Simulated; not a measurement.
# Cl2Ni3S2, a composed functional: a self-consistent calculation at fixed positions

Program: an electronic-structure code (development build), plane waves with its own PAW datasets. The cell is a known structure type with other elements put in, at an estimated volume. It was generated, and needn't be a real material.

## Input

Lengths are in Å, energies in eV and positions fractional. Keys for the starting density, mixing and convergence are left out.

```yaml
crystal:
  lattice:
    - [2.733513, -1.578192, -4.463804]
    - [0.0, 3.156394, -4.463804]
    - [2.733513, 1.578192, 4.463804]
  atoms:
    - { symbol: Cl, position: [0.0, 0.0, 0.0] }
    - { symbol: Cl, position: [0.5, 0.5, 0.5] }
    - { symbol: Ni, position: [0.5, 0.0, 0.5], spin: 2.0 }
    - { symbol: Ni, position: [0.0, 0.5, 0.5], spin: -2.0 }
    - { symbol: Ni, position: [0.0, 0.0, 0.5], spin: -2.0 }
    - { symbol: S, position: [0.285, 0.285, 0.855] }
    - { symbol: S, position: [0.715, 0.715, 0.145] }
kpoints:
  mp_grid: { grid: [4, 4, 4], shift: [0.0, 0.0, 0.0] }
magnetization:
  spin_polarized: true
scf:
  occupations: { method: fermi_dirac, width: 0.0501 }
hamiltonian:
  pseudopotentials: { kind: paw }
  xc:
    exchange: { pbe: { weight: 1.0, kappa: 0.775, mu: 0.1505 } }
    correlation: pbe
basis:
  ecutwfc: 420
```

## Result

- Free energy: -21337.6151 eV per cell, -3048.2307 eV per atom (its zero depends on the PAW datasets)
- Energy extrapolated to zero smearing: -21337.5846 eV per cell
- Valence electrons: 80
- k-points at the start of the run: 24
- Spin: collinear, with every site's spin moment under 0.01 μB

Electrons near each atom are the smooth valence density's integral over a sphere (radii in Å: Cl 1.28, Ni 1.38, S 1.32). The spheres may overlap, only waves up to 11 Å⁻¹ are summed, and the values aren't ionic charges.

| Atom | Electrons |
|---|---|
| Cl 1 | 6.08 |
| Cl 2 | 6.09 |
| Ni 3 | 17.58 |
| Ni 4 | 17.58 |
| Ni 5 | 17.58 |
| S 6 | 5.31 |
| S 7 | 5.31 |

Long-wave Fourier components of the smooth valence density, as its integral over the cell times exp(-iG·r), in electrons:

| h k l | d, Å | Re | Im |
|---|---|---|---|
| 0 0 1 | 4.464 | -41.7 | 0.00 |
| 1 0 0 | 4.464 | 13.8 | 0.00 |
| 1 1 -1 | 4.464 | 13.8 | 0.00 |
| 0 1 0 | 4.464 | 13.8 | 0.00 |
| 0 1 -1 | 3.866 | -12.4 | 0.00 |
| 1 1 0 | 3.866 | -12.4 | 0.00 |
| 1 0 -1 | 3.866 | -12.4 | 0.00 |
| 1 0 1 | 2.733 | -4.12 | 0.00 |
| 1 2 -1 | 2.733 | -2.70 | 0.00 |
| 0 1 1 | 2.733 | -4.12 | 0.00 |
| 1 1 -2 | 2.733 | -4.12 | 0.00 |
| 1 -1 0 | 2.733 | -2.70 | 0.00 |
| 2 1 -1 | 2.733 | -2.70 | 0.00 |
| 0 1 -2 | 2.331 | 9.43 | 0.00 |

This state isn't known to be the ground state.
